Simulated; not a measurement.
# Al2W2O8, a composed functional: a self-consistent calculation at fixed positions

Program: an electronic-structure code (development build), plane waves with its own PAW datasets. The cell is strained, with displaced atoms. It was generated, and needn't be a real material.

## Input

Lengths are in Å, energies in eV and positions fractional. Keys for the starting density, mixing and convergence are left out.

```yaml
crystal:
  lattice:
    - [4.535963, 2.950763, -0.081617]
    - [4.483458, -2.867298, -0.06767]
    - [0.255148, 0.012762, -4.657658]
  atoms:
    - { symbol: Al, position: [0.253109, 0.26881, 0.494604] }
    - { symbol: Al, position: [0.744489, 0.74039, 0.488651] }
    - { symbol: W, position: [0.767301, 0.239629, 0.993136] }
    - { symbol: W, position: [0.226921, 0.777549, 0.990914] }
    - { symbol: O, position: [0.409407, 0.884271, 0.707869] }
    - { symbol: O, position: [0.085701, 0.604451, 0.289374] }
    - { symbol: O, position: [0.617857, 0.096918, 0.297201] }
    - { symbol: O, position: [0.919563, 0.3883, 0.697385] }
    - { symbol: O, position: [0.104053, 0.114303, 0.218195] }
    - { symbol: O, position: [0.885128, 0.891883, 0.802869] }
    - { symbol: O, position: [0.397222, 0.405871, 0.793685] }
    - { symbol: O, position: [0.604584, 0.592385, 0.180016] }
kpoints:
  mp_grid: { grid: [4, 4, 4], shift: [0.5, 0.5, 0.0] }
magnetization:
  spin_polarized: false
scf:
  occupations: { method: fermi_dirac }
  lower_state_search: "off"
hamiltonian:
  pseudopotentials: { kind: paw }
  xc: { exchange: { rpbe: 0.41, rpw86: 0.59 }, correlation: pbesol }
basis:
  ecutwfc: 420
```

## Result

- Free energy: -26582.1708 eV per cell, -2215.1809 eV per atom (its zero depends on the PAW datasets)
- Energy extrapolated to zero smearing: -26582.1690 eV per cell
- Valence electrons: 82
- k-points at the start of the run: 32
- Spin: not polarised

Electrons near each atom are the smooth valence density's integral over a sphere (radii in Å: Al 1.40, W 1.40, O 0.95). The spheres may overlap, only waves up to 11 Å⁻¹ are summed, and the values aren't ionic charges.

| Atom | Electrons |
|---|---|
| Al 1 | 3.38 |
| Al 2 | 3.33 |
| W 3 | 13.49 |
| W 4 | 13.44 |
| O 5 | 5.91 |
| O 6 | 5.91 |
| O 7 | 5.89 |
| O 8 | 5.92 |
| O 9 | 5.83 |
| O 10 | 5.86 |
| O 11 | 5.80 |
| O 12 | 5.83 |

Long-wave Fourier components of the smooth valence density, as its integral over the cell times exp(-iG·r), in electrons:

| h k l | d, Å | Re | Im |
|---|---|---|---|
| 1 0 0 | 4.926 | 3.20 | 0.96 |
| 0 1 0 | 4.846 | 1.51 | -0.04 |
| 0 0 1 | 4.653 | 18.1 | 0.89 |
| 1 1 0 | 4.498 | 16.3 | -0.55 |
| 1 0 1 | 3.457 | 1.88 | -0.47 |
| 0 1 1 | 3.416 | 0.33 | 0.71 |
| 1 1 1 | 3.356 | 20.3 | 0.14 |
| 1 0 -1 | 3.313 | 0.32 | 1.52 |
| 0 1 -1 | 3.299 | 2.20 | 1.09 |
| 1 1 -1 | 3.125 | 19.0 | -1.11 |
| 1 -1 0 | 2.909 | -12.5 | 1.09 |
| 2 1 0 | 2.685 | -1.62 | 0.08 |
| 1 2 0 | 2.646 | 0.42 | -0.07 |
| 1 -1 1 | 2.471 | -3.57 | -1.55 |

This state isn't known to be the ground state.
